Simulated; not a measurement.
# Fe2C2S6, PBE: a self-consistent calculation at fixed positions

Program: an electronic-structure code (development build), plane waves with its own PAW datasets. The cell is a known structure type with other elements put in, then strained and with its atoms displaced. It was generated, and needn't be a real material.

## Input

Lengths are in Å, energies in eV and positions fractional. Keys for the starting density, mixing and convergence are left out.

```yaml
crystal:
  lattice:
    - [5.763769, 0.004393, -0.011737]
    - [-2.87808, 4.986923, 0.005138]
    - [-2.892036, 1.660018, 5.605047]
  atoms:
    - { symbol: Fe, position: [0.0523, 0.00399, 0.041278] }
    - { symbol: Fe, position: [0.474117, 0.510153, 0.474837] }
    - { symbol: C, position: [0.239762, 0.760797, 0.737262] }
    - { symbol: C, position: [0.726741, 0.281977, 0.216983] }
    - { symbol: S, position: [0.554801, 0.728383, 0.777634] }
    - { symbol: S, position: [0.247191, 0.033717, 0.768227] }
    - { symbol: S, position: [0.961518, 0.465348, 0.731347] }
    - { symbol: S, position: [0.441876, 0.256619, 0.248662] }
    - { symbol: S, position: [0.757849, 0.969135, 0.228688] }
    - { symbol: S, position: [0.05883, 0.559446, 0.250674] }
kpoints:
  mp_grid: { grid: [4, 4, 3], shift: [0.5, 0.0, 0.5] }
magnetization:
  spin_polarized: false
scf:
  occupations: { method: fermi_dirac, width: 0.1372 }
  lower_state_search: "off"
hamiltonian:
  pseudopotentials: { kind: paw }
  xc: pbe
basis:
  ecutwfc: 420
```

## Result

- Free energy: -14872.0106 eV per cell, -1487.2011 eV per atom (its zero depends on the PAW datasets)
- Energy extrapolated to zero smearing: -14871.7686 eV per cell
- Valence electrons: 76
- k-points at the start of the run: 24
- Spin: not polarised

Electrons near each atom are the smooth valence density's integral over a sphere (radii in Å: Fe 1.40, C 1.06, S 1.32). The spheres may overlap, only waves up to 11 Å⁻¹ are summed, and the values aren't ionic charges.

| Atom | Electrons |
|---|---|
| Fe 1 | 15.76 |
| Fe 2 | 15.48 |
| C 3 | 4.33 |
| C 4 | 4.09 |
| S 5 | 5.39 |
| S 6 | 5.67 |
| S 7 | 5.61 |
| S 8 | 5.76 |
| S 9 | 5.37 |
| S 10 | 5.59 |

Long-wave Fourier components of the smooth valence density, as its integral over the cell times exp(-iG·r), in electrons:

| h k l | d, Å | Re | Im |
|---|---|---|---|
| 0 0 1 | 5.599 | 1.55 | -5.92 |
| 1 -1 -1 | 4.786 | 0.72 | -1.06 |
| 0 1 0 | 4.783 | -0.88 | 1.15 |
| 1 0 0 | 4.782 | -0.40 | -7.33 |
| 1 0 -1 | 4.300 | 16.8 | -0.47 |
| 0 1 1 | 4.289 | 17.5 | -2.36 |
| 1 -1 0 | 4.282 | 17.3 | -2.59 |
| 1 -1 -2 | 3.218 | 29.6 | 0.60 |
| 0 1 -1 | 3.213 | 31.3 | -0.23 |
| 1 0 1 | 3.208 | 26.7 | -1.54 |
| 1 1 0 | 2.883 | 19.9 | -2.34 |
| 2 -1 -1 | 2.882 | 18.8 | -0.68 |
| 1 -2 -1 | 2.879 | 18.7 | 2.19 |
| 0 0 2 | 2.800 | 2.99 | -3.10 |

This state isn't known to be the ground state.
